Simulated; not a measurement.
# Sr2F2Bi2S4, r2SCAN: a self-consistent calculation at fixed positions

Program: an electronic-structure code (development build), plane waves with its own PAW datasets. The cell is strained, with displaced atoms. It was generated, and needn't be a real material.

## Input

Lengths are in Å, energies in eV and positions fractional. Keys for the starting density, mixing and convergence are left out.

```yaml
crystal:
  lattice:
    - [4.118419, -0.00983, 0.004636]
    - [-0.00983, 4.109314, 0.00996]
    - [0.015701, 0.033729, 13.993223]
  atoms:
    - { symbol: Sr, position: [0.314397, 0.242427, 0.100893] }
    - { symbol: Sr, position: [0.763636, 0.765368, 0.898366] }
    - { symbol: F, position: [0.740148, 0.230017, 0.998013] }
    - { symbol: F, position: [0.241487, 0.729448, 0.983732] }
    - { symbol: Bi, position: [0.235422, 0.250621, 0.623674] }
    - { symbol: Bi, position: [0.737365, 0.73789, 0.372392] }
    - { symbol: S, position: [0.257128, 0.234575, 0.394738] }
    - { symbol: S, position: [0.771276, 0.763451, 0.625953] }
    - { symbol: S, position: [0.232183, 0.261835, 0.817182] }
    - { symbol: S, position: [0.743266, 0.738646, 0.186122] }
kpoints:
  mp_grid: { grid: [5, 5, 2], shift: [0.0, 0.0, 0.0] }
magnetization:
  spin_polarized: false
scf:
  occupations: { method: fermi_dirac, width: 0.0224 }
  lower_state_search: "off"
hamiltonian:
  pseudopotentials: { kind: paw }
  xc: r2scan
basis:
  ecutwfc: 500
```

## Result

- Free energy: -37188.4011 eV per cell, -3718.8401 eV per atom (its zero depends on the PAW datasets)
- Energy extrapolated to zero smearing: -37188.4011 eV per cell
- Valence electrons: 88
- k-points at the start of the run: 26
- Spin: not polarised

Electrons near each atom are the smooth valence density's integral over a sphere (radii in Å: Sr 1.40, F 0.96, Bi 1.40, S 1.32). The spheres may overlap, only waves up to 11 Å⁻¹ are summed, and the values aren't ionic charges.

| Atom | Electrons |
|---|---|
| Sr 1 | 8.03 |
| Sr 2 | 8.07 |
| F 3 | 6.77 |
| F 4 | 6.76 |
| Bi 5 | 12.57 |
| Bi 6 | 12.56 |
| S 7 | 5.22 |
| S 8 | 5.22 |
| S 9 | 5.27 |
| S 10 | 5.31 |

Long-wave Fourier components of the smooth valence density, as the integral over the cell of the density times exp(-iG·r), in electrons:

| h k l | d, Å | Re | Im |
|---|---|---|---|
| 0 0 1 | 13.993 | 4.92 | 1.17 |
| 0 0 2 | 6.997 | 12.1 | 1.60 |
| 0 0 3 | 4.664 | 20.0 | 2.11 |
| 1 0 0 | 4.118 | -1.23 | 0.47 |
| 0 1 0 | 4.109 | 0.21 | -0.04 |
| 1 0 1 | 3.953 | 7.91 | 4.83 |
| 1 0 -1 | 3.948 | -11.5 | -3.12 |
| 0 1 1 | 3.948 | 8.80 | 1.01 |
| 0 1 -1 | 3.938 | -7.79 | -0.22 |
| 1 0 2 | 3.553 | -16.4 | -0.38 |
| 0 1 2 | 3.551 | -17.6 | -2.08 |
| 1 0 -2 | 3.546 | 14.9 | -2.03 |
| 0 1 -2 | 3.536 | 18.9 | -1.04 |
| 0 0 4 | 3.498 | -22.1 | 3.29 |

This state isn't known to be the ground state.
